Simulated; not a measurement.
# B2Pt6Na2, PBE: a self-consistent calculation at fixed positions

Program: an electronic-structure code (development build), plane waves with its own PAW datasets. The cell is disordered. It was generated, and needn't be a real material.

## Input

Lengths are in Å, energies in eV and positions fractional. Keys for the starting density, mixing and convergence are left out.

```yaml
crystal:
  lattice:
    - [5.022216, -0.036627, -1.477736]
    - [-0.357125, 6.173029, -0.219264]
    - [-0.867102, 0.243999, 5.055108]
  atoms:
    - { symbol: B, position: [0.982519, 0.15224, 0.204739] }
    - { symbol: B, position: [0.224013, 0.275232, 0.051077] }
    - { symbol: Pt, position: [0.448031, 0.001678, 0.312662] }
    - { symbol: Pt, position: [0.943256, 0.155046, 0.614361] }
    - { symbol: Pt, position: [0.049731, 0.828971, 0.402886] }
    - { symbol: Pt, position: [0.164987, 0.589404, 0.83502] }
    - { symbol: Pt, position: [0.302723, 0.437617, 0.458044] }
    - { symbol: Pt, position: [0.47419, 0.123956, 0.855022] }
    - { symbol: Na, position: [0.67715, 0.462633, 0.226148] }
    - { symbol: Na, position: [0.67828, 0.750808, 0.783199] }
kpoints:
  mp_grid: { grid: [4, 3, 4], shift: [0.5, 0.0, 0.5] }
magnetization:
  spin_polarized: false
scf:
  occupations: { method: fermi_dirac }
  lower_state_search: "off"
hamiltonian:
  pseudopotentials: { kind: paw }
  xc: pbe
basis:
  ecutwfc: 420
```

## Result

- Free energy: -78420.4336 eV per cell, -7842.0434 eV per atom (its zero depends on the PAW datasets)
- Energy extrapolated to zero smearing: -78420.3350 eV per cell
- Valence electrons: 132
- k-points at the start of the run: 24
- Spin: not polarised

Electrons near each atom are the smooth valence density's integral over a sphere (radii in Å: B 1.15, Pt 1.40, Na 1.40). The spheres may overlap, only waves up to 11 Å⁻¹ are summed, and the values aren't ionic charges.

| Atom | Electrons |
|---|---|
| B 1 | 2.80 |
| B 2 | 3.16 |
| Pt 3 | 17.21 |
| Pt 4 | 17.30 |
| Pt 5 | 17.24 |
| Pt 6 | 17.10 |
| Pt 7 | 17.12 |
| Pt 8 | 17.20 |
| Na 9 | 8.76 |
| Na 10 | 8.64 |

Long-wave Fourier components of the smooth valence density, as its integral over the cell times exp(-iG·r), in electrons:

| h k l | d, Å | Re | Im |
|---|---|---|---|
| 0 1 0 | 6.179 | 8.55 | -6.21 |
| 1 0 0 | 4.695 | -2.33 | -20.5 |
| 0 0 1 | 4.610 | -20.4 | 5.14 |
| 1 0 -1 | 4.395 | -15.1 | -0.33 |
| 1 -1 0 | 3.827 | -6.79 | -1.02 |
| 0 1 -1 | 3.697 | -7.40 | 4.13 |
| 0 1 1 | 3.694 | -2.20 | -2.81 |
| 1 -1 -1 | 3.657 | 7.28 | -6.65 |
| 1 1 0 | 3.656 | -5.74 | 20.3 |
| 1 1 -1 | 3.510 | -6.98 | 3.30 |
| 0 2 0 | 3.089 | 11.3 | -12.2 |
| 1 0 1 | 2.742 | -13.0 | 11.6 |
| 1 -2 0 | 2.639 | -18.2 | -12.5 |
| 2 0 -1 | 2.606 | -10.4 | -9.99 |

This state isn't known to be the ground state.
